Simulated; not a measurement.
# AgNMn3, r2SCAN +U with spin-orbit coupling: a self-consistent calculation at fixed positions

Program: an electronic-structure code (development build), plane waves with its own PAW datasets. The cell is strained, with displaced atoms. It was generated, and needn't be a real material.

## Input

Lengths are in Å, energies in eV and positions fractional. Keys for the starting density, mixing and convergence are left out.

```yaml
crystal:
  lattice:
    - [4.07713, 0.002871, 0.08611]
    - [0.002871, 3.98001, -0.003149]
    - [0.08611, -0.003149, 4.120556]
  atoms:
    - { symbol: Ag, position: [0.009204, 0.025537, 0.965041] }
    - { symbol: "N", position: [0.541915, 0.515377, 0.460475] }
    - { symbol: Mn, position: [0.969461, 0.533496, 0.51096], spin: 4.5, spin_axis: [0.68351, 0.72049, -0.11709] }
    - { symbol: Mn, position: [0.411667, 0.945963, 0.501222], spin: 4.5, spin_axis: [0.68351, 0.72049, -0.11709] }
    - { symbol: Mn, position: [0.527302, 0.517236, 0.967444], spin: 4.5, spin_axis: [0.68351, 0.72049, -0.11709] }
kpoints:
  mp_grid: { grid: [5, 5, 5], shift: [0.5, 0.5, 0.0] }
magnetization:
  noncollinear: true
  spin_orbit: true
scf:
  occupations: { method: fermi_dirac }
hamiltonian:
  pseudopotentials: { kind: paw_fr }
  xc: r2scan
  hubbard:
    projectors: all-electron-ortho-atomic
    sites: [{ species: Mn, l: d, u_eff: 2.48 }]
basis:
  ecutwfc: 500
```

## Result

- Free energy: -19686.5859 eV per cell, -3937.3172 eV per atom (its zero depends on the PAW datasets)
- Energy extrapolated to zero smearing: -19686.5581 eV per cell
- Valence electrons: 69
- k-points at the start of the run: 125
- Spin: spinor wavefunctions
- Total spin moment of the cell: about (3.0, 3.1, -0.5) μB

Electrons near each atom are the smooth valence density's integral over a sphere (radii in Å: Ag 1.40, N 1.02, Mn 1.40). The spheres may overlap, only waves up to 11 Å⁻¹ are summed, and the values aren't ionic charges. The spin moments are the program's own, under a smooth weight round each atom that overlaps its neighbours', so an atom can show some of a neighbour's spin and they needn't add up to the total.

| Atom | Electrons | Spin moment (x, y, z), μB |
|---|---|---|
| Ag 1 | 18.33 | 0.03, 0.04, -0.01 |
| N 2 | 5.24 | 0.14, 0.15, -0.02 |
| Mn 3 | 14.88 | -2.48, -2.61, 0.42 |
| Mn 4 | 14.82 | 2.58, 2.71, -0.44 |
| Mn 5 | 14.44 | 2.65, 2.80, -0.46 |

Eigenvalues of the Hubbard occupation matrices (spin and orbital together):

- Mn 3 3d: 0.07 0.08 0.12 0.17 0.29 0.87 0.96 0.97 0.98 0.99
- Mn 4 3d: 0.07 0.09 0.12 0.12 0.26 0.90 0.97 0.98 0.99 0.99
- Mn 5 3d: 0.05 0.08 0.11 0.12 0.22 0.91 0.98 0.98 0.99 0.99

Long-wave Fourier components of the smooth valence density, as the integral over the cell of the density times exp(-iG·r), in electrons:

| h k l | d, Å | Re | Im |
|---|---|---|---|
| 0 0 1 | 4.118 | -1.50 | 5.70 |
| 1 0 0 | 4.074 | 0.91 | -1.81 |
| 0 1 0 | 3.980 | -1.54 | 5.78 |
| 1 0 1 | 2.959 | 4.06 | 5.71 |
| 0 1 -1 | 2.864 | 5.39 | -7.45 |
| 0 1 1 | 2.860 | 5.59 | -5.80 |
| 1 1 0 | 2.849 | 8.30 | -14.3 |
| 1 -1 0 | 2.845 | 6.28 | -6.05 |
| 1 0 -1 | 2.837 | 4.01 | 1.44 |
| 1 -1 1 | 2.375 | 32.5 | 8.93 |
| 1 1 1 | 2.375 | 30.5 | 5.71 |
| 1 1 -1 | 2.313 | 28.2 | 0.50 |
| 1 -1 -1 | 2.308 | 31.7 | 3.44 |
| 0 0 2 | 2.059 | 32.4 | 6.67 |

This state isn't known to be the ground state.
